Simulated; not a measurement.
# CdNa3NdP2, PBEsol: a self-consistent calculation at fixed positions

Program: an electronic-structure code (development build), plane waves with its own PAW datasets. The cell is a crystal's, with a point defect. It was generated, and needn't be a real material.

## Input

Lengths are in Å, energies in eV and positions fractional. Keys for the starting density, mixing and convergence are left out.

```yaml
crystal:
  lattice:
    - [2.968412, 5.186828, 0.044935]
    - [-2.88259, 5.137279, 0.000453]
    - [-2.84077, 1.737396, 9.454162]
  atoms:
    - { symbol: Cd, position: [0.02794, 0.943166, 0.987313] }
    - { symbol: Na, position: [0.406188, 0.166288, 0.201353] }
    - { symbol: Nd, position: [0.675294, 0.705941, 0.808238] }
    - { symbol: P, position: [0.126812, 0.812569, 0.270549] }
    - { symbol: P, position: [0.869196, 0.200117, 0.707811] }
    - { symbol: Na, position: [0.256699, 0.604657, 0.629434] }
    - { symbol: Na, position: [0.725076, 0.411118, 0.376844] }
kpoints:
  mp_grid: { grid: [4, 4, 2], shift: [0.0, 0.0, 0.0] }
magnetization:
  spin_polarized: false
scf:
  occupations: { method: fermi_dirac, width: 0.0249 }
  lower_state_search: "off"
hamiltonian:
  pseudopotentials: { kind: paw }
  xc: pbesol
basis:
  ecutwfc: 420
```

## Result

- Free energy: -21324.2137 eV per cell, -3046.3162 eV per atom (its zero depends on the PAW datasets)
- Energy extrapolated to zero smearing: -21324.1437 eV per cell
- Valence electrons: 71
- k-points at the start of the run: 20
- Spin: not polarised

Electrons near each atom are the smooth valence density's integral over a sphere (radii in Å: Cd 1.40, Na 1.40, Nd 1.40, P 1.39). The spheres may overlap, only waves up to 11 Å⁻¹ are summed, and the values aren't ionic charges.

| Atom | Electrons |
|---|---|
| Cd 1 | 18.64 |
| Na 2 | 8.13 |
| Nd 3 | 11.43 |
| P 4 | 4.07 |
| P 5 | 4.17 |
| Na 6 | 8.18 |
| Na 7 | 8.15 |

Long-wave Fourier components of the smooth valence density, as its integral over the cell times exp(-iG·r), in electrons:

| h k l | d, Å | Re | Im |
|---|---|---|---|
| 0 0 1 | 9.468 | 12.3 | 5.21 |
| 1 1 0 | 5.071 | 19.3 | -0.46 |
| 1 0 0 | 5.060 | 9.38 | 1.64 |
| 0 1 1 | 4.968 | 9.03 | 2.26 |
| 1 1 1 | 4.864 | 7.26 | 3.08 |
| 1 0 -1 | 4.795 | 19.3 | -5.33 |
| 0 1 0 | 4.774 | 6.64 | 9.17 |
| 0 0 2 | 4.734 | -3.78 | 3.98 |
| 1 0 1 | 4.191 | 7.47 | 2.12 |
| 1 1 -1 | 4.158 | 0.58 | 0.64 |
| 0 1 2 | 4.100 | 7.77 | 1.80 |
| 1 1 2 | 3.837 | 35.3 | 5.51 |
| 0 1 -1 | 3.792 | 37.2 | 11.0 |
| 1 0 -2 | 3.773 | 38.7 | -6.29 |

This state isn't known to be the ground state.
